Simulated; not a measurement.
# LaPb3Ge, a composed functional: a self-consistent calculation at fixed positions

Program: an electronic-structure code (development build), plane waves with its own PAW datasets. The cell is a crystal's, with a point defect. It was generated, and needn't be a real material.

## Input

Lengths are in Å, energies in eV and positions fractional. Keys for the starting density, mixing and convergence are left out.

```yaml
crystal:
  lattice:
    - [5.037423, 0.007696, -0.003127]
    - [0.007696, 5.046301, -0.004992]
    - [-0.003127, -0.004992, 5.05502]
  atoms:
    - { symbol: La, position: [0.06817, 0.008695, 0.941002] }
    - { symbol: Pb, position: [0.03344, 0.50152, 0.484283] }
    - { symbol: Pb, position: [0.47936, 0.987396, 0.465663] }
    - { symbol: Pb, position: [0.526083, 0.545608, 0.019645] }
    - { symbol: Ge, position: [0.513984, 0.560896, 0.447117] }
kpoints:
  mp_grid: { grid: [4, 4, 4], shift: [0.0, 0.0, 0.5] }
magnetization:
  spin_polarized: false
scf:
  occupations: { method: gaussian, width: 0.0247 }
  lower_state_search: "off"
hamiltonian:
  pseudopotentials: { kind: paw }
  xc: { exchange: r2scan, correlation: pbe }
basis:
  ecutwfc: 500
```

## Result

- Free energy: -46317.8383 eV per cell, -9263.5677 eV per atom (its zero depends on the PAW datasets)
- Energy extrapolated to zero smearing: -46317.8378 eV per cell
- Valence electrons: 67
- k-points at the start of the run: 32
- Spin: not polarised

Electrons near each atom are the smooth valence density's integral over a sphere (radii in Å: La 1.40, Pb 1.40, Ge 1.40). The spheres may overlap, only waves up to 11 Å⁻¹ are summed, and the values aren't ionic charges.

| Atom | Electrons |
|---|---|
| La 1 | 8.20 |
| Pb 2 | 12.29 |
| Pb 3 | 12.46 |
| Pb 4 | 12.42 |
| Ge 5 | 14.11 |

Long-wave Fourier components of the smooth valence density, as its integral over the cell times exp(-iG·r), in electrons:

| h k l | d, Å | Re | Im |
|---|---|---|---|
| 0 0 1 | 5.055 | -15.4 | -6.03 |
| 0 1 0 | 5.046 | -14.4 | 8.11 |
| 1 0 0 | 5.037 | -16.3 | -3.91 |
| 0 1 -1 | 3.575 | 3.95 | -7.33 |
| 1 1 0 | 3.571 | 4.64 | -10.9 |
| 1 0 -1 | 3.570 | 4.76 | -5.73 |
| 0 1 1 | 3.568 | 7.64 | 2.82 |
| 1 0 1 | 3.566 | 6.43 | 8.69 |
| 1 -1 0 | 3.560 | 6.13 | 3.52 |
| 1 1 -1 | 2.920 | 16.9 | -0.61 |
| 1 1 1 | 2.913 | 14.2 | -0.93 |
| 1 -1 1 | 2.911 | 17.4 | -4.48 |
| 1 -1 -1 | 2.910 | 14.3 | -3.75 |
| 0 0 2 | 2.527 | 26.4 | 9.50 |

This state isn't known to be the ground state.
